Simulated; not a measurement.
# PtYb2In8, a composed functional +U: a self-consistent calculation at fixed positions

Program: an electronic-structure code (development build), plane waves with its own PAW datasets. The cell is a known structure type with other elements put in, at an estimated volume. It was generated, and needn't be a real material.

## Input

Lengths are in Å, energies in eV and positions fractional. Keys for the starting density, mixing and convergence are left out.

```yaml
crystal:
  lattice:
    - [4.637205, 0.0, 0.0]
    - [0.0, 4.637205, 0.0]
    - [0.0, 0.0, 12.106768]
  atoms:
    - { symbol: Pt, position: [0.0, 0.0, 0.5] }
    - { symbol: Yb, position: [0.0, 0.0, 0.80602] }
    - { symbol: Yb, position: [0.0, 0.0, 0.19398] }
    - { symbol: In, position: [0.5, 0.0, 0.0] }
    - { symbol: In, position: [0.0, 0.5, 0.0] }
    - { symbol: In, position: [0.0, 0.5, 0.61993] }
    - { symbol: In, position: [0.5, 0.0, 0.61993] }
    - { symbol: In, position: [0.0, 0.5, 0.38007] }
    - { symbol: In, position: [0.5, 0.0, 0.38007] }
    - { symbol: In, position: [0.5, 0.5, 0.80562] }
    - { symbol: In, position: [0.5, 0.5, 0.19438] }
kpoints:
  mp_grid: { grid: [4, 4, 2], shift: [0.0, 0.0, 0.5] }
magnetization:
  spin_polarized: false
scf:
  occupations: { method: fermi_dirac }
hamiltonian:
  pseudopotentials: { kind: paw }
  xc:
    exchange: { pbe: { weight: 1.0, kappa: 1.026, mu: 0.2575 } }
    correlation: { pbe: { weight: 1.0, beta: 0.0531 } }
  hubbard:
    projectors: all-electron-ortho-atomic
    sites: [{ species: In, l: d, u_eff: 3.75 }]
basis:
  ecutwfc: 420
```

## Result

- Free energy: -85437.1950 eV per cell, -7767.0177 eV per atom (its zero depends on the PAW datasets)
- Energy extrapolated to zero smearing: -85437.0931 eV per cell
- Valence electrons: 170
- k-points at the start of the run: 6
- Spin: not polarised

Electrons near each atom are the smooth valence density's integral over a sphere (radii in Å: Pt 1.40, Yb 1.40, In 1.40). The spheres may overlap, only waves up to 11 Å⁻¹ are summed, and the values aren't ionic charges.

| Atom | Electrons |
|---|---|
| Pt 1 | 17.17 |
| Yb 2 | 22.08 |
| Yb 3 | 22.08 |
| In 4 | 11.47 |
| In 5 | 11.47 |
| In 6 | 11.57 |
| In 7 | 11.57 |
| In 8 | 11.57 |
| In 9 | 11.57 |
| In 10 | 11.49 |
| In 11 | 11.49 |

Eigenvalues of the Hubbard occupation matrices (for one spin):

- In 4 4d: 1.00 1.00 1.00 1.00 1.00
- In 5 4d: 1.00 1.00 1.00 1.00 1.00
- In 6 4d: 1.00 1.00 1.00 1.00 1.00
- In 7 4d: 1.00 1.00 1.00 1.00 1.00
- In 8 4d: 1.00 1.00 1.00 1.00 1.00
- In 9 4d: 1.00 1.00 1.00 1.00 1.00
- In 10 4d: 1.00 1.00 1.00 1.00 1.00
- In 11 4d: 1.00 1.00 1.00 1.00 1.00

Long-wave Fourier components of the smooth valence density, as its integral over the cell times exp(-iG·r), in electrons:

| h k l | d, Å | Re | Im |
|---|---|---|---|
| 0 0 1 | 12.107 | -4.22 | 0.00 |
| 0 0 2 | 6.053 | -8.88 | 0.00 |
| 0 1 0 | 4.637 | 34.3 | 0.00 |
| 1 0 0 | 4.637 | 34.3 | 0.00 |
| 0 1 1 | 4.330 | -7.32 | 0.00 |
| 0 1 -1 | 4.330 | -7.32 | 0.00 |
| 1 0 1 | 4.330 | -7.32 | 0.00 |
| 1 0 -1 | 4.330 | -7.32 | 0.00 |
| 0 0 3 | 4.036 | -20.2 | 0.00 |
| 0 1 2 | 3.681 | -1.40 | 0.00 |
| 0 1 -2 | 3.681 | -1.40 | 0.00 |
| 1 0 2 | 3.681 | -1.40 | 0.00 |
| 1 0 -2 | 3.681 | -1.40 | 0.00 |
| 1 1 0 | 3.279 | 13.6 | 0.00 |

This state isn't known to be the ground state.
